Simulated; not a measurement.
# Na4I3Cl, PBE with spin-orbit coupling: a self-consistent calculation at fixed positions

Program: an electronic-structure code (development build), plane waves with its own PAW datasets. The cell is a known structure type with other elements put in, then strained and with its atoms displaced. It was generated, and needn't be a real material.

## Input

Lengths are in Å, energies in eV and positions fractional. Keys for the starting density, mixing and convergence are left out.

```yaml
crystal:
  lattice:
    - [6.435628, -0.065545, -0.02818]
    - [-0.065545, 6.244791, -0.022555]
    - [-0.02818, -0.022555, 6.461552]
  atoms:
    - { symbol: Na, position: [0.992266, 0.023334, 0.985558] }
    - { symbol: Na, position: [0.510365, 0.50759, 0.021908] }
    - { symbol: Na, position: [0.491427, 0.008687, 0.472564] }
    - { symbol: Na, position: [0.986747, 0.492797, 0.495416] }
    - { symbol: I, position: [0.993475, 0.506544, 0.005882] }
    - { symbol: I, position: [0.99283, 0.983657, 0.486969] }
    - { symbol: I, position: [0.461057, 0.022414, 0.003238] }
    - { symbol: Cl, position: [0.526263, 0.503518, 0.506005] }
kpoints:
  mp_grid: { grid: [3, 3, 3], shift: [0.5, 0.0, 0.5] }
magnetization:
  noncollinear: true
  spin_orbit: true
scf:
  occupations: { method: fermi_dirac }
hamiltonian:
  pseudopotentials: { kind: paw_fr }
  xc: pbe
basis:
  ecutwfc: 420
```

## Result

- Free energy: -29583.9646 eV per cell, -3697.9956 eV per atom (its zero depends on the PAW datasets)
- Energy extrapolated to zero smearing: -29583.9646 eV per cell
- Valence electrons: 94
- k-points at the start of the run: 14
- Spin: spinor wavefunctions, with every site's spin moment under 0.01 μB

Electrons near each atom are the smooth valence density's integral over a sphere (radii in Å: Na 1.40, I 1.40, Cl 1.28). The spheres may overlap, only waves up to 11 Å⁻¹ are summed, and the values aren't ionic charges.

| Atom | Electrons |
|---|---|
| Na 1 | 8.22 |
| Na 2 | 8.18 |
| Na 3 | 8.17 |
| Na 4 | 8.18 |
| I 5 | 15.16 |
| I 6 | 15.16 |
| I 7 | 15.16 |
| Cl 8 | 6.18 |

Long-wave Fourier components of the smooth valence density, as its integral over the cell times exp(-iG·r), in electrons:

| h k l | d, Å | Re | Im |
|---|---|---|---|
| 0 0 1 | 6.461 | 8.92 | -3.88 |
| 1 0 0 | 6.434 | 9.35 | -0.16 |
| 0 1 0 | 6.244 | 8.49 | -1.43 |
| 1 0 -1 | 4.580 | -7.64 | -4.86 |
| 1 0 1 | 4.539 | -7.72 | -2.27 |
| 1 -1 0 | 4.528 | -7.12 | -7.45 |
| 0 1 -1 | 4.506 | -8.03 | -2.38 |
| 0 1 1 | 4.474 | -7.71 | -3.23 |
| 1 1 0 | 4.435 | -8.10 | -2.98 |
| 1 -1 -1 | 3.710 | -10.7 | -2.79 |
| 1 -1 1 | 3.706 | -11.6 | -0.88 |
| 1 1 -1 | 3.676 | -11.7 | -3.71 |
| 1 1 1 | 3.638 | -11.4 | -1.70 |
| 0 0 2 | 3.231 | 62.6 | 2.30 |

This state isn't known to be the ground state.
